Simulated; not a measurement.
# Ta, a composed functional: a self-consistent calculation at fixed positions

Program: an electronic-structure code (development build), plane waves with its own PAW datasets. The system is an isolated atom, molecule or cluster in a periodic box.

## Input

Lengths are in Å, energies in eV and positions fractional. Keys for the starting density, mixing and convergence are left out.

```yaml
crystal:
  lattice:
    - [10.741213, 0.0, 0.0]
    - [0.0, 10.974171, 0.0]
    - [0.0, 0.0, 10.916773]
  atoms:
    - { symbol: Ta, position: [0.5, 0.5, 0.5], spin: 3.0 }
kpoints:
  mp_grid: { grid: [1, 1, 1], shift: [0.0, 0.0, 0.0] }
magnetization:
  spin_polarized: true
scf:
  occupations: { method: fermi_dirac }
hamiltonian:
  pseudopotentials: { kind: paw }
  xc:
    exchange: { pbe: { weight: 1.0, kappa: 1.023, mu: 0.1861 } }
    correlation: pbesol
basis:
  ecutwfc: 420
```

## Result

- Free energy: -9894.8208 eV per cell, -9894.8208 eV per atom (its zero depends on the PAW datasets)
- Energy extrapolated to zero smearing: -9894.7530 eV per cell
- Valence electrons: 13
- k-points at the start of the run: 1 (the crystal's symmetry wasn't imposed)
- Spin: collinear
- Total spin moment of the cell: about 3.0 μB

Electrons near each atom are the smooth valence density's integral over a sphere (radii in Å: Ta 1.40). The spheres may overlap, only waves up to 11 Å⁻¹ are summed, and the values aren't ionic charges. The spin moments are the program's own, from other spheres that don't overlap.

| Atom | Electrons | Spin moment, μB |
|---|---|---|
| Ta 1 | 10.73 | 3.00 |

Long-wave Fourier components of the smooth valence density, as its integral over the cell times exp(-iG·r), in electrons:

| h k l | d, Å | Re | Im |
|---|---|---|---|
| 0 1 0 | 10.974 | -12.2 | 0.00 |
| 0 0 1 | 10.917 | -12.2 | 0.00 |
| 1 0 0 | 10.741 | -12.1 | 0.00 |
| 0 1 1 | 7.739 | 11.4 | 0.00 |
| 0 1 -1 | 7.739 | 11.4 | 0.00 |
| 1 1 0 | 7.676 | 11.4 | 0.00 |
| 1 -1 0 | 7.676 | 11.4 | 0.00 |
| 1 0 1 | 7.657 | 11.4 | 0.00 |
| 1 0 -1 | 7.657 | 11.4 | 0.00 |
| 1 1 1 | 6.279 | -10.7 | 0.00 |
| 1 1 -1 | 6.279 | -10.7 | 0.00 |
| 1 -1 1 | 6.279 | -10.7 | 0.00 |
| 1 -1 -1 | 6.279 | -10.7 | 0.00 |
| 0 2 0 | 5.487 | 10.2 | 0.00 |

This state isn't known to be the ground state.
